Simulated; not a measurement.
# Rb2PCl4, PBE: a self-consistent calculation at fixed positions

Program: an electronic-structure code (development build), plane waves with its own PAW datasets. The cell is a known structure type with other elements put in, at an estimated volume. It was generated, and needn't be a real material.

## Input

Lengths are in Å, energies in eV and positions fractional. Keys for the starting density, mixing and convergence are left out.

```yaml
crystal:
  lattice:
    - [0.0, 5.141948, 0.0]
    - [5.141948, 0.0, 0.0]
    - [2.570974, 2.570974, -7.884421]
  atoms:
    - { symbol: Rb, position: [0.362, 0.362, 0.276] }
    - { symbol: Rb, position: [0.638, 0.638, 0.724] }
    - { symbol: P, position: [0.0, 0.0, 0.0] }
    - { symbol: Cl, position: [0.6544, 0.1544, 0.6912] }
    - { symbol: Cl, position: [0.1544, 0.6544, 0.6912] }
    - { symbol: Cl, position: [0.3456, 0.8456, 0.3088] }
    - { symbol: Cl, position: [0.8456, 0.3456, 0.3088] }
kpoints:
  mp_grid: { grid: [4, 4, 3], shift: [0.0, 0.0, 0.5] }
magnetization:
  spin_polarized: false
scf:
  occupations: { method: fermi_dirac }
  lower_state_search: "off"
hamiltonian:
  pseudopotentials: { kind: paw }
  xc: pbe
basis:
  ecutwfc: 420
```

## Result

- Free energy: -11606.7034 eV per cell, -1658.1005 eV per atom (its zero depends on the PAW datasets)
- Energy extrapolated to zero smearing: -11606.5221 eV per cell
- Valence electrons: 51
- k-points at the start of the run: 17
- Spin: not polarised

Electrons near each atom are the smooth valence density's integral over a sphere (radii in Å: Rb 1.40, P 1.39, Cl 1.28). The spheres may overlap, only waves up to 11 Å⁻¹ are summed, and the values aren't ionic charges.

| Atom | Electrons |
|---|---|
| Rb 1 | 7.72 |
| Rb 2 | 7.72 |
| P 3 | 3.54 |
| Cl 4 | 6.19 |
| Cl 5 | 6.19 |
| Cl 6 | 6.19 |
| Cl 7 | 6.19 |

Long-wave Fourier components of the smooth valence density, as its integral over the cell times exp(-iG·r), in electrons:

| h k l | d, Å | Re | Im |
|---|---|---|---|
| 0 0 1 | 7.884 | -7.65 | 0.00 |
| 0 1 0 | 4.889 | -5.13 | 0.00 |
| 0 1 1 | 4.889 | -5.13 | 0.00 |
| 1 0 0 | 4.889 | -5.13 | 0.00 |
| 1 0 1 | 4.889 | -5.13 | 0.00 |
| 0 0 2 | 3.942 | -22.3 | 0.00 |
| 0 1 2 | 3.676 | 11.3 | 0.00 |
| 0 1 -1 | 3.676 | 11.3 | 0.00 |
| 1 0 2 | 3.676 | 11.3 | 0.00 |
| 1 0 -1 | 3.676 | 11.3 | 0.00 |
| 1 1 1 | 3.636 | -5.19 | 0.00 |
| 1 -1 0 | 3.636 | -5.19 | 0.00 |
| 1 1 0 | 3.302 | 6.03 | 0.00 |
| 1 1 2 | 3.302 | 6.03 | 0.00 |

This state isn't known to be the ground state.
